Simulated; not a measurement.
# TaS4Cu, r2SCAN: a self-consistent calculation at fixed positions

Program: an electronic-structure code (development build), plane waves with its own PAW datasets. The system is an isolated atom, molecule or cluster in a periodic box.

## Input

Lengths are in Å, energies in eV and positions fractional. Keys for the starting density, mixing and convergence are left out.

```yaml
crystal:
  lattice:
    - [12.253109, 0.0, 0.0]
    - [0.0, 12.253109, 0.0]
    - [0.0, 0.0, 12.253109]
  atoms:
    - { symbol: Ta, position: [0.5, 0.5, 0.5] }
    - { symbol: S, position: [0.388269607, 0.362786484, 0.5] }
    - { symbol: S, position: [0.394150154, 0.662107545, 0.5] }
    - { symbol: S, position: [0.614444491, 0.505038077, 0.652343228] }
    - { symbol: S, position: [0.614444491, 0.505038077, 0.347656772] }
    - { symbol: Cu, position: [0.515832242, 0.668034695, 0.348745803], spin: 1 }
kpoints:
  mp_grid: { grid: [1, 1, 1], shift: [0.0, 0.0, 0.0] }
magnetization:
  spin_polarized: true
scf:
  occupations: { method: fermi_dirac }
hamiltonian:
  pseudopotentials: { kind: paw }
  xc: r2scan
basis:
  ecutwfc: 500
```

## Result

- Free energy: -20198.3076 eV per cell, -3366.3846 eV per atom (its zero depends on the PAW datasets)
- Energy extrapolated to zero smearing: -20198.2487 eV per cell
- Valence electrons: 56
- k-points at the start of the run: 1
- Spin: collinear
- Total spin moment of the cell: about 2.0 μB

Electrons near each atom are the smooth valence density's integral over a sphere (radii in Å: Ta 1.40, S 1.32, Cu 1.40). The spheres may overlap, only waves up to 11 Å⁻¹ are summed, and the values aren't ionic charges. The spin moments are the program's own, from other spheres that don't overlap.

| Atom | Electrons | Spin moment, μB |
|---|---|---|
| Ta 1 | 11.45 | -0.10 |
| S 2 | 5.32 | 0.26 |
| S 3 | 5.22 | 0.27 |
| S 4 | 5.11 | 0.51 |
| S 5 | 5.27 | 0.23 |
| Cu 6 | 18.22 | 0.15 |

Long-wave Fourier components of the smooth valence density, as its integral over the cell times exp(-iG·r), in electrons:

| h k l | d, Å | Re | Im |
|---|---|---|---|
| 0 0 1 | 12.253 | -41.2 | -15.0 |
| 0 1 0 | 12.253 | -39.7 | 16.9 |
| 1 0 0 | 12.253 | -48.2 | 2.11 |
| 0 1 1 | 8.664 | 42.4 | -2.56 |
| 0 1 -1 | 8.664 | 16.9 | -17.3 |
| 1 0 1 | 8.664 | 36.9 | 16.4 |
| 1 0 -1 | 8.664 | 34.0 | -12.8 |
| 1 1 0 | 8.664 | 32.2 | -20.4 |
| 1 -1 0 | 8.664 | 35.4 | 12.3 |
| 1 1 1 | 7.074 | -37.8 | 4.25 |
| 1 1 -1 | 7.074 | -11.5 | 16.1 |
| 1 -1 1 | 7.074 | -14.6 | -17.4 |
| 1 -1 -1 | 7.074 | -38.0 | -0.63 |
| 0 0 2 | 6.127 | 11.7 | 16.6 |

This state isn't known to be the ground state.
